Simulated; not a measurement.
# Fe4N4, PBE: a self-consistent calculation at fixed positions

Program: an electronic-structure code (development build), plane waves with its own PAW datasets. The cell is a known structure type with other elements put in, at an estimated volume. It was generated, and needn't be a real material.

## Input

Lengths are in Å, energies in eV and positions fractional. Keys for the starting density, mixing and convergence are left out.

```yaml
crystal:
  lattice:
    - [-6.19989, 0.0, 0.0]
    - [0.0, -3.247519, 4.483952]
    - [0.0, 3.247519, 4.483952]
  atoms:
    - { symbol: Fe, position: [0.875, 0.875, 0.875] }
    - { symbol: Fe, position: [0.625, 0.375, 0.375] }
    - { symbol: Fe, position: [0.375, 0.625, 0.625] }
    - { symbol: Fe, position: [0.125, 0.125, 0.125] }
    - { symbol: "N", position: [0.75, 0.875, 0.375] }
    - { symbol: "N", position: [0.25, 0.625, 0.125] }
    - { symbol: "N", position: [0.25, 0.125, 0.625] }
    - { symbol: "N", position: [0.75, 0.375, 0.875] }
kpoints:
  mp_grid: { grid: [3, 4, 4], shift: [0.0, 0.5, 0.5] }
magnetization:
  spin_polarized: false
scf:
  occupations: { method: fermi_dirac, width: 0.0119 }
  lower_state_search: "off"
hamiltonian:
  pseudopotentials: { kind: paw }
  xc: pbe
basis:
  ecutwfc: 420
```

## Result

- Free energy: -19425.5116 eV per cell, -2428.1890 eV per atom (its zero depends on the PAW datasets)
- Energy extrapolated to zero smearing: -19425.5011 eV per cell
- Valence electrons: 84
- k-points at the start of the run: 12
- Spin: not polarised

Electrons near each atom are the smooth valence density's integral over a sphere (radii in Å: Fe 1.40, N 1.02). The spheres may overlap, only waves up to 11 Å⁻¹ are summed, and the values aren't ionic charges.

| Atom | Electrons |
|---|---|
| Fe 1 | 14.66 |
| Fe 2 | 14.66 |
| Fe 3 | 14.66 |
| Fe 4 | 14.66 |
| N 5 | 4.15 |
| N 6 | 4.15 |
| N 7 | 4.15 |
| N 8 | 4.15 |

Long-wave Fourier components of the smooth valence density, as the integral over the cell of the density times exp(-iG·r), in electrons:

| h k l | d, Å | Re | Im |
|---|---|---|---|
| 0 1 1 | 4.484 | 0.16 | 0.00 |
| 1 0 1 | 4.011 | 25.8 | 0.00 |
| 1 0 -1 | 4.011 | 25.8 | 0.00 |
| 1 1 0 | 4.011 | 25.8 | 0.00 |
| 1 -1 0 | 4.011 | 25.8 | 0.00 |
| 1 1 1 | 3.633 | -19.8 | 0.00 |
| 1 -1 -1 | 3.633 | 19.8 | 0.00 |
| 0 1 -1 | 3.248 | 33.2 | 0.00 |
| 2 0 0 | 3.100 | -13.0 | 0.00 |
| 2 0 1 | 2.671 | -29.9 | 0.00 |
| 2 0 -1 | 2.671 | 29.9 | 0.00 |
| 2 1 0 | 2.671 | -29.9 | 0.00 |
| 2 -1 0 | 2.671 | 29.9 | 0.00 |
| 0 0 2 | 2.630 | 0.19 | 0.00 |

This state isn't known to be the ground state. Spin polarisation was switched off, and a magnetic state may lie much lower.
